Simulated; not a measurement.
# GeTe, a composed functional: a self-consistent calculation at fixed positions

Program: an electronic-structure code (development build), plane waves with its own PAW datasets. The cell is a known structure type with other elements put in, then strained and with its atoms displaced. It was generated, and needn't be a real material.

## Input

Lengths are in Å, energies in eV and positions fractional. Keys for the starting density, mixing and convergence are left out.

```yaml
crystal:
  lattice:
    - [-0.009687, 3.044254, 3.171843]
    - [3.093398, -0.00315, 3.165306]
    - [3.069091, 3.01341, 0.021158]
  atoms:
    - { symbol: Ge, position: [0.025486, 0.022598, 0.97342] }
    - { symbol: Te, position: [0.517407, 0.500346, 0.532073] }
kpoints:
  mp_grid: { grid: [3, 3, 3], shift: [0, 0, 0] }
magnetization:
  spin_polarized: false
scf:
  occupations: { method: fermi_dirac }
hamiltonian:
  pseudopotentials: { kind: paw }
  xc:
    exchange: pbe
    correlation: pbe
    exx: { coeff: 0.438, omega: 0.303 }
basis:
  ecutwfc: 420
```

## Result

The hybrid ran on the mesh above. Its free energy and density were then corrected to a 5×5×5 mesh, by adding the change that a PBE run showed between the two meshes.

- Free energy: -11284.0751 eV per cell, -5642.0375 eV per atom (its zero depends on the PAW datasets)
- Valence electrons: 30
- k-points at the start of the run: 14
- Spin: not polarised

Electrons near each atom are the smooth valence density's integral over a sphere (radii in Å: Ge 1.40, Te 1.40). The spheres may overlap, only waves up to 11 Å⁻¹ are summed, and the values aren't ionic charges.

| Atom | Electrons |
|---|---|
| Ge 1 | 12.42 |
| Te 2 | 14.07 |

Long-wave Fourier components of the smooth valence density, as the integral over the cell of the density times exp(-iG·r), in electrons:

| h k l | d, Å | Re | Im |
|---|---|---|---|
| 1 0 0 | 3.587 | -0.42 | -0.49 |
| 0 1 0 | 3.576 | -0.44 | -1.45 |
| 1 1 1 | 3.571 | 0.10 | 1.90 |
| 0 0 1 | 3.539 | -0.21 | 3.85 |
| 1 1 0 | 3.158 | 19.1 | -4.00 |
| 0 1 1 | 3.086 | 19.1 | -1.71 |
| 1 0 1 | 3.030 | 18.6 | -2.85 |
| 1 2 1 | 2.212 | 14.0 | -4.27 |
| 1 0 -1 | 2.202 | 14.2 | -1.89 |
| 2 1 1 | 2.196 | 13.6 | -5.04 |
| 0 1 -1 | 2.177 | 13.9 | -1.03 |
| 1 -1 0 | 2.174 | 14.4 | -0.86 |
| 1 1 2 | 2.150 | 13.4 | -3.00 |
| 2 2 1 | 1.898 | 1.37 | -0.63 |

This state isn't known to be the ground state.
